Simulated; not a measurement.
# Na4O8Co2Ge2, a composed functional +U: a self-consistent calculation at fixed positions

Program: an electronic-structure code (development build), plane waves with its own PAW datasets. The cell is a slab in vacuum. It was generated, and needn't be a real material.

## Input

Lengths are in Å, energies in eV and positions fractional. Keys for the starting density, mixing and convergence are left out.

```yaml
crystal:
  lattice:
    - [7.12281, 0.0, 0.0]
    - [-0.002499, 7.436638, 0.0]
    - [0.0, 0.0, 20.06875295]
  atoms:
    - { symbol: Na, position: [0.282049, 0.414137, 0.45099651] }
    - { symbol: Na, position: [0.77038, 0.854977, 0.46939254] }
    - { symbol: O, position: [0.207147, 0.661283, 0.52004625] }
    - { symbol: O, position: [0.732985, 0.037629, 0.5713993] }
    - { symbol: O, position: [0.569192, 0.327694, 0.46545673] }
    - { symbol: O, position: [0.069053, 0.914348, 0.43740391] }
    - { symbol: O, position: [0.965252, 0.331508, 0.44445523] }
    - { symbol: O, position: [0.468335, 0.858369, 0.42354401] }
    - { symbol: Na, position: [0.456883, 0.589107, 0.57554632] }
    - { symbol: Na, position: [0.965245, 0.133866, 0.5589048] }
    - { symbol: Co, position: [0.011085, 0.585633, 0.576456], spin: 3.0 }
    - { symbol: Co, position: [0.486139, 0.145174, 0.55116989], spin: -3.0 }
    - { symbol: O, position: [0.763928, 0.57964, 0.51780009] }
    - { symbol: O, position: [0.288124, 0.036534, 0.53471679] }
    - { symbol: Ge, position: [0.252303, 0.847389, 0.48614273] }
    - { symbol: Ge, position: [0.750488, 0.435657, 0.45674905] }
kpoints:
  mp_grid: { grid: [3, 3, 1], shift: [0.5, 0.0, 0.0] }
magnetization:
  spin_polarized: true
scf:
  occupations: { method: fermi_dirac }
hamiltonian:
  pseudopotentials: { kind: paw }
  xc: { exchange: { pbe: 0.19, rpbe: 0.81 }, correlation: pbe }
  hubbard:
    sites: [{ species: Co, l: d, u_eff: 3.26 }]
    projectors: all-electron-ortho-atomic
efield:
  axis: 3
  dipole_correction: true
  amplitude: 0.019
basis:
  ecutwfc: 420
```

## Result

- Free energy: -29353.4478 eV per cell, -1834.5905 eV per atom (its zero depends on the PAW datasets)
- Energy extrapolated to zero smearing: -29353.3614 eV per cell
- Valence electrons: 146
- k-points at the start of the run: 5
- Spin: collinear
- Total spin moment of the cell: about -1.8 μB

Electrons near each atom are the smooth valence density's integral over a sphere (radii in Å: Na 1.40, O 0.95, Co 1.39, Ge 1.40). The spheres may overlap, only waves up to 11 Å⁻¹ are summed, and the values aren't ionic charges. The spin moments are the program's own, from other spheres that don't overlap.

| Atom | Electrons | Spin moment, μB |
|---|---|---|
| Na 1 | 8.36 | 0.00 |
| Na 2 | 8.40 | 0.00 |
| O 3 | 5.96 | 0.02 |
| O 4 | 5.57 | -0.24 |
| O 5 | 5.93 | -0.01 |
| O 6 | 5.64 | -0.24 |
| O 7 | 5.63 | -0.01 |
| O 8 | 5.42 | -0.47 |
| Na 9 | 8.29 | 0.00 |
| Na 10 | 8.77 | 0.00 |
| Co 11 | 16.27 | 1.86 |
| Co 12 | 16.98 | -2.17 |
| O 13 | 5.83 | 0.00 |
| O 14 | 5.90 | -0.14 |
| Ge 15 | 15.53 | 0.00 |
| Ge 16 | 15.77 | 0.00 |

Long-wave Fourier components of the smooth valence density, as its integral over the cell times exp(-iG·r), in electrons:

| h k l | d, Å | Re | Im |
|---|---|---|---|
| 0 0 1 | 20.069 | -137 | 7.80 |
| 0 0 2 | 10.034 | 111 | -13.1 |
| 0 1 0 | 7.437 | -5.11 | 3.77 |
| 1 0 0 | 7.123 | -0.34 | -2.15 |
| 0 1 1 | 6.973 | 4.69 | -3.50 |
| 0 1 -1 | 6.973 | 3.98 | -3.37 |
| 1 0 1 | 6.713 | 1.64 | 3.59 |
| 1 0 -1 | 6.713 | 0.06 | 0.94 |
| 0 0 3 | 6.690 | -75.6 | 14.1 |
| 0 1 2 | 5.975 | -3.09 | 1.73 |
| 0 1 -2 | 5.975 | -1.39 | 3.63 |
| 1 0 2 | 5.808 | -4.03 | -4.40 |
| 1 0 -2 | 5.808 | -0.33 | -0.76 |
| 1 -1 0 | 5.145 | -24.6 | -20.6 |

This state isn't known to be the ground state.
